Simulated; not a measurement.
# ReS2Cr, r2SCAN +U: a self-consistent calculation at fixed positions

Program: an electronic-structure code (development build), plane waves with its own PAW datasets. The cell is a known structure type with other elements put in, then strained and with its atoms displaced. It was generated, and needn't be a real material.

## Input

Lengths are in Å, energies in eV and positions fractional. Keys for the starting density, mixing and convergence are left out.

```yaml
crystal:
  lattice:
    - [3.251922, 0.005855, -0.006372]
    - [-1.62089, 2.902152, -0.017272]
    - [-1.63743, 0.916643, 7.061647]
  atoms:
    - { symbol: Re, position: [0.206795, 0.866675, 0.491234], spin: 2.0 }
    - { symbol: S, position: [0.380122, 0.627104, 0.1628] }
    - { symbol: Cr, position: [0.968275, 0.99961, 0.999984], spin: 3.0 }
    - { symbol: S, position: [0.646801, 0.438272, 0.82963] }
kpoints:
  mp_grid: { grid: [6, 6, 3], shift: [0.5, 0.0, 0.0] }
magnetization:
  spin_polarized: true
scf:
  occupations: { method: fermi_dirac }
hamiltonian:
  pseudopotentials: { kind: paw }
  xc: r2scan
  hubbard:
    projectors: all-electron-ortho-atomic
    sites:
      - { species: Cr, l: d, u_eff: 1.71 }
      - { species: Re, l: d, u_eff: 3.12 }
      - { species: S, l: p, u_eff: 0.0 }
    v: [{ species: [Cr, S], l: [d, p], v: 0.77, r_cut: 2.583 }]
basis:
  ecutwfc: 500
```

## Result

- Free energy: -16070.7429 eV per cell, -4017.6857 eV per atom (its zero depends on the PAW datasets)
- Energy extrapolated to zero smearing: -16070.7351 eV per cell
- Valence electrons: 41
- k-points at the start of the run: 54
- Spin: collinear
- Total spin moment of the cell: about 7.1 μB

Electrons near each atom are the smooth valence density's integral over a sphere (radii in Å: Re 1.40, S 1.32, Cr 1.40). The spheres may overlap, only waves up to 11 Å⁻¹ are summed, and the values aren't ionic charges. The spin moments are the program's own, from other spheres that don't overlap.

| Atom | Electrons | Spin moment, μB |
|---|---|---|
| Re 1 | 13.04 | 3.53 |
| S 2 | 5.72 | 0.00 |
| Cr 3 | 14.27 | 2.50 |
| S 4 | 5.68 | 0.00 |

Long-wave Fourier components of the smooth valence density, as its integral over the cell times exp(-iG·r), in electrons:

| h k l | d, Å | Re | Im |
|---|---|---|---|
| 0 0 1 | 7.065 | 4.79 | -0.59 |
| 0 0 2 | 3.532 | 16.5 | 0.91 |
| 0 1 0 | 2.883 | 10.4 | 6.62 |
| 1 0 0 | 2.813 | 7.78 | -5.22 |
| 1 -1 -1 | 2.807 | 9.60 | 7.51 |
| 0 1 1 | 2.792 | 4.50 | -5.85 |
| 1 0 -1 | 2.752 | 8.42 | 8.82 |
| 1 -1 0 | 2.740 | 5.27 | -4.37 |
| 0 1 -1 | 2.562 | 0.12 | -3.91 |
| 1 -1 -2 | 2.495 | 0.53 | -3.72 |
| 1 0 1 | 2.494 | 2.35 | 8.07 |
| 0 1 2 | 2.381 | 14.3 | 4.57 |
| 1 0 -2 | 2.372 | 11.8 | -4.87 |
| 1 -1 1 | 2.359 | 13.5 | 7.23 |

This state isn't known to be the ground state.
